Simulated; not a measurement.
# MgO2H2CaP, a composed functional: a self-consistent calculation at fixed positions

Program: an electronic-structure code (development build), plane waves with its own PAW datasets. The cell is a stack of two films. It was generated, and needn't be a real material.

## Input

Lengths are in Å, energies in eV and positions fractional. Keys for the starting density, mixing and convergence are left out.

```yaml
crystal:
  lattice:
    - [3.456681, -0.058187, 0.033861]
    - [-1.77873, 3.292143, 0.002385]
    - [0.078502, 0.051707, 8.27721]
  atoms:
    - { symbol: Mg, position: [0.709044, 0.752484, 0.128591] }
    - { symbol: O, position: [0.32612, 0.066193, 0.234788] }
    - { symbol: O, position: [0.031096, 0.4123, 0.036824] }
    - { symbol: H, position: [0.364769, 0.060623, 0.317426] }
    - { symbol: H, position: [0.038557, 0.398334, 0.400891] }
    - { symbol: Ca, position: [0.817686, 0.4464, 0.828616] }
    - { symbol: P, position: [0.187355, 0.123167, 0.583059] }
kpoints:
  mp_grid: { grid: [6, 6, 2], shift: [0.5, 0.0, 0.0] }
magnetization:
  spin_polarized: false
scf:
  occupations: { method: fermi_dirac, width: 0.0109 }
  lower_state_search: "off"
hamiltonian:
  pseudopotentials: { kind: paw }
  xc: { exchange: { b88: 0.34, rpbe: 0.66 }, correlation: pbe }
basis:
  ecutwfc: 420
```

## Result

- Free energy: -5673.2092 eV per cell, -810.4585 eV per atom (its zero depends on the PAW datasets)
- Energy extrapolated to zero smearing: -5673.2084 eV per cell
- Valence electrons: 39
- k-points at the start of the run: 36
- Spin: not polarised

Electrons near each atom are the smooth valence density's integral over a sphere (radii in Å: Mg 1.40, O 0.95, H 0.66, Ca 1.40, P 1.39). The spheres may overlap, only waves up to 11 Å⁻¹ are summed, and the values aren't ionic charges.

| Atom | Electrons |
|---|---|
| Mg 1 | 9.10 |
| O 2 | 6.13 |
| O 3 | 5.71 |
| H 4 | 2.08 |
| H 5 | 0.46 |
| Ca 6 | 8.96 |
| P 7 | 4.09 |

Long-wave Fourier components of the smooth valence density, as its integral over the cell times exp(-iG·r), in electrons:

| h k l | d, Å | Re | Im |
|---|---|---|---|
| 0 0 1 | 8.276 | 12.0 | -5.20 |
| 0 0 2 | 4.138 | -3.50 | -6.95 |
| 0 1 0 | 3.261 | -3.89 | -1.27 |
| 1 -1 0 | 3.095 | 0.29 | -4.55 |
| 0 1 1 | 3.048 | -2.22 | -4.99 |
| 0 1 -1 | 3.021 | -11.5 | 10.6 |
| 1 0 0 | 3.013 | 3.91 | 4.84 |
| 1 -1 1 | 2.910 | -0.17 | -3.69 |
| 1 -1 -1 | 2.888 | -2.48 | 8.33 |
| 1 0 1 | 2.852 | -0.32 | 11.9 |
| 1 0 -1 | 2.811 | 6.46 | 2.59 |
| 0 0 3 | 2.759 | -7.60 | -2.57 |
| 0 1 2 | 2.577 | 2.17 | -3.88 |
| 0 1 -2 | 2.546 | -10.8 | 3.97 |

This state isn't known to be the ground state.
